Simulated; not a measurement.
# Zn4La2, PBE with spin-orbit coupling: a self-consistent calculation at fixed positions

Program: an electronic-structure code (development build), plane waves with its own PAW datasets. The cell is strained, with displaced atoms. It was generated, and needn't be a real material.

## Input

Lengths are in Å, energies in eV and positions fractional. Keys for the starting density, mixing and convergence are left out.

```yaml
crystal:
  lattice:
    - [-2.411384, 4.03332, 3.940262]
    - [4.73413, -0.076526, 0.021704]
    - [2.286786, 3.7741, -3.760727]
  atoms:
    - { symbol: Zn, position: [0.241013, 0.159875, 0.881283] }
    - { symbol: Zn, position: [0.568067, 0.156957, 0.216403] }
    - { symbol: Zn, position: [0.786851, 0.798966, 0.130563] }
    - { symbol: Zn, position: [0.344255, 0.793353, 0.697589] }
    - { symbol: La, position: [0.802002, 0.56134, 0.762944] }
    - { symbol: La, position: [0.213375, 0.474039, 0.254433] }
kpoints:
  mp_grid: { grid: [3, 5, 4], shift: [0.5, 0.5, 0.5] }
magnetization:
  noncollinear: true
  spin_orbit: true
scf:
  occupations: { method: fermi_dirac }
hamiltonian:
  pseudopotentials: { kind: paw_fr }
  xc: pbe
basis:
  ecutwfc: 420
```

## Result

- Free energy: -25788.7091 eV per cell, -4298.1182 eV per atom (its zero depends on the PAW datasets)
- Energy extrapolated to zero smearing: -25788.6441 eV per cell
- Valence electrons: 70
- k-points at the start of the run: 30
- Spin: spinor wavefunctions, with every site's spin moment under 0.01 μB

Electrons near each atom are the smooth valence density's integral over a sphere (radii in Å: Zn 1.40, La 1.40). The spheres may overlap, only waves up to 11 Å⁻¹ are summed, and the values aren't ionic charges.

| Atom | Electrons |
|---|---|
| Zn 1 | 11.33 |
| Zn 2 | 11.34 |
| Zn 3 | 11.24 |
| Zn 4 | 11.22 |
| La 5 | 8.25 |
| La 6 | 8.22 |

Long-wave Fourier components of the smooth valence density, as its integral over the cell times exp(-iG·r), in electrons:

| h k l | d, Å | Re | Im |
|---|---|---|---|
| 1 0 0 | 5.618 | -8.35 | -4.95 |
| 0 0 1 | 5.361 | 14.3 | -0.94 |
| 1 -1 0 | 4.105 | 0.64 | -6.19 |
| 0 1 0 | 4.053 | 4.63 | 3.64 |
| 1 -1 -1 | 4.015 | 6.41 | -4.50 |
| 0 1 1 | 3.989 | -1.81 | -5.23 |
| 1 0 1 | 3.899 | 15.6 | 6.14 |
| 1 0 -1 | 3.858 | -11.8 | 0.60 |
| 2 -1 0 | 2.873 | 19.3 | 6.87 |
| 2 -1 -1 | 2.834 | -11.1 | 3.79 |
| 1 1 0 | 2.820 | -13.2 | 1.85 |
| 1 -1 1 | 2.814 | 15.3 | -5.85 |
| 2 0 0 | 2.809 | -19.1 | 4.64 |
| 1 1 1 | 2.805 | 14.1 | 8.65 |

This state isn't known to be the ground state.
